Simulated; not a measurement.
# Ba2S6Ta2, BLYP: a self-consistent calculation at fixed positions

Program: an electronic-structure code (development build), plane waves with its own PAW datasets. The cell is strained, with displaced atoms. It was generated, and needn't be a real material.

## Input

Lengths are in Å, energies in eV and positions fractional. Keys for the starting density, mixing and convergence are left out.

```yaml
crystal:
  lattice:
    - [6.792092, 0.03599, 0.071414]
    - [-3.364878, 5.951036, -0.099173]
    - [0.059919, -0.061488, 5.768097]
  atoms:
    - { symbol: Ba, position: [0.298843, 0.62016, 0.754694] }
    - { symbol: Ba, position: [0.67305, 0.337347, 0.252338] }
    - { symbol: S, position: [0.189529, 0.34362, 0.23753] }
    - { symbol: S, position: [0.831312, 0.168737, 0.756319] }
    - { symbol: S, position: [0.668104, 0.824645, 0.257997] }
    - { symbol: S, position: [0.87325, 0.669252, 0.76722] }
    - { symbol: S, position: [0.185381, 0.807305, 0.258953] }
    - { symbol: S, position: [0.334545, 0.165659, 0.751384] }
    - { symbol: Ta, position: [0.988465, 0.003764, 0.988725] }
    - { symbol: Ta, position: [0.963139, 0.98051, 0.506027] }
kpoints:
  mp_grid: { grid: [3, 3, 3], shift: [0.5, 0.0, 0.0] }
magnetization:
  spin_polarized: false
scf:
  occupations: { method: fermi_dirac }
  lower_state_search: "off"
hamiltonian:
  pseudopotentials: { kind: paw }
  xc: blyp
basis:
  ecutwfc: 420
```

## Result

- Free energy: -37302.7105 eV per cell, -3730.2711 eV per atom (its zero depends on the PAW datasets)
- Energy extrapolated to zero smearing: -37302.6818 eV per cell
- Valence electrons: 82
- k-points at the start of the run: 14
- Spin: not polarised

Electrons near each atom are the smooth valence density's integral over a sphere (radii in Å: Ba 1.40, S 1.32, Ta 1.40). The spheres may overlap, only waves up to 11 Å⁻¹ are summed, and the values aren't ionic charges.

| Atom | Electrons |
|---|---|
| Ba 1 | 7.34 |
| Ba 2 | 7.30 |
| S 3 | 5.42 |
| S 4 | 5.60 |
| S 5 | 5.60 |
| S 6 | 5.54 |
| S 7 | 5.32 |
| S 8 | 5.44 |
| Ta 9 | 11.42 |
| Ta 10 | 11.39 |

Long-wave Fourier components of the smooth valence density, as its integral over the cell times exp(-iG·r), in electrons:

| h k l | d, Å | Re | Im |
|---|---|---|---|
| 0 1 0 | 5.968 | 15.9 | 0.52 |
| 1 0 0 | 5.930 | 20.1 | 1.23 |
| 1 -1 0 | 5.875 | 17.4 | 2.28 |
| 0 0 1 | 5.766 | 0.71 | 1.09 |
| 0 1 -1 | 4.192 | 0.30 | -2.47 |
| 1 -1 1 | 4.176 | -1.56 | 0.92 |
| 1 0 1 | 4.150 | 3.63 | 1.94 |
| 1 0 -1 | 4.118 | -2.24 | -4.81 |
| 0 1 1 | 4.103 | -1.24 | -0.67 |
| 1 -1 -1 | 4.057 | 1.99 | -0.84 |
| 1 1 0 | 3.449 | 16.2 | 6.47 |
| 1 -2 0 | 3.417 | 16.8 | 0.99 |
| 2 -1 0 | 3.395 | 16.0 | 3.47 |
| 0 2 0 | 2.984 | 2.80 | 0.42 |

This state isn't known to be the ground state.
